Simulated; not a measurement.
# OsCaBa2O6, PBE +U: a self-consistent calculation at fixed positions

Program: an electronic-structure code (development build), plane waves with its own PAW datasets. The cell is a known structure type with other elements put in, at an estimated volume. It was generated, and needn't be a real material.

## Input

Lengths are in Å, energies in eV and positions fractional. Keys for the starting density, mixing and convergence are left out.

```yaml
crystal:
  lattice:
    - [0.0, 4.19308802, 4.19308802]
    - [4.19308802, 0.0, 4.19308802]
    - [4.19308802, 4.19308802, 0.0]
  atoms:
    - { symbol: Os, position: [0.0, 0.0, 0.0], spin: 2.0 }
    - { symbol: Ca, position: [0.5, 0.5, 0.5] }
    - { symbol: Ba, position: [0.25, 0.25, 0.25] }
    - { symbol: Ba, position: [0.75, 0.75, 0.75] }
    - { symbol: O, position: [0.771876, 0.228124, 0.228124] }
    - { symbol: O, position: [0.228124, 0.771876, 0.771876] }
    - { symbol: O, position: [0.228124, 0.771876, 0.228124] }
    - { symbol: O, position: [0.771876, 0.228124, 0.771876] }
    - { symbol: O, position: [0.228124, 0.228124, 0.771876] }
    - { symbol: O, position: [0.771876, 0.771876, 0.228124] }
kpoints:
  mp_grid: { grid: [4, 4, 4], shift: [0.0, 0.0, 0.0] }
magnetization:
  spin_polarized: true
scf:
  occupations: { method: fermi_dirac }
hamiltonian:
  pseudopotentials: { kind: paw }
  xc: pbe
  hubbard:
    projectors: all-electron-ortho-atomic
    sites: [{ species: Os, l: d, u_eff: 3.43 }]
basis:
  ecutwfc: 420
```

## Result

- Free energy: -28509.6048 eV per cell, -2850.9605 eV per atom (its zero depends on the PAW datasets)
- Energy extrapolated to zero smearing: -28509.5437 eV per cell
- Valence electrons: 82
- k-points at the start of the run: 8
- Spin: collinear
- Total spin moment of the cell: about 2.0 μB

Electrons near each atom are the smooth valence density's integral over a sphere (radii in Å: Os 1.40, Ca 1.40, Ba 1.40, O 0.95). The spheres may overlap, only waves up to 11 Å⁻¹ are summed, and the values aren't ionic charges. The spin moments are the program's own, from other spheres that don't overlap.

| Atom | Electrons | Spin moment, μB |
|---|---|---|
| Os 1 | 15.90 | 0.95 |
| Ca 2 | 8.79 | 0.01 |
| Ba 3 | 7.36 | 0.01 |
| Ba 4 | 7.36 | 0.01 |
| O 5 | 5.71 | 0.04 |
| O 6 | 5.71 | 0.04 |
| O 7 | 5.71 | 0.04 |
| O 8 | 5.71 | 0.04 |
| O 9 | 5.71 | 0.04 |
| O 10 | 5.71 | 0.04 |

Eigenvalues of the Hubbard occupation matrices (spin up; spin down):

- Os 1 5d: 0.48 0.48 0.86 0.86 0.86; 0.40 0.40 0.40 0.45 0.45

Long-wave Fourier components of the smooth valence density, as its integral over the cell times exp(-iG·r), in electrons:

| h k l | d, Å | Re | Im |
|---|---|---|---|
| 0 0 1 | 4.842 | 9.13 | 0.00 |
| 0 1 0 | 4.842 | 9.13 | 0.00 |
| 1 0 0 | 4.842 | 9.13 | 0.00 |
| 1 1 1 | 4.842 | 9.13 | 0.00 |
| 0 1 1 | 4.193 | 18.5 | 0.00 |
| 1 0 1 | 4.193 | 18.5 | 0.00 |
| 1 1 0 | 4.193 | 18.5 | 0.00 |
| 0 1 -1 | 2.965 | 12.7 | 0.00 |
| 1 0 -1 | 2.965 | 12.7 | 0.00 |
| 1 1 2 | 2.965 | 12.7 | 0.00 |
| 1 2 1 | 2.965 | 12.7 | 0.00 |
| 1 -1 0 | 2.965 | 12.7 | 0.00 |
| 2 1 1 | 2.965 | 12.7 | 0.00 |
| 0 1 2 | 2.529 | 1.42 | 0.00 |

This state isn't known to be the ground state.
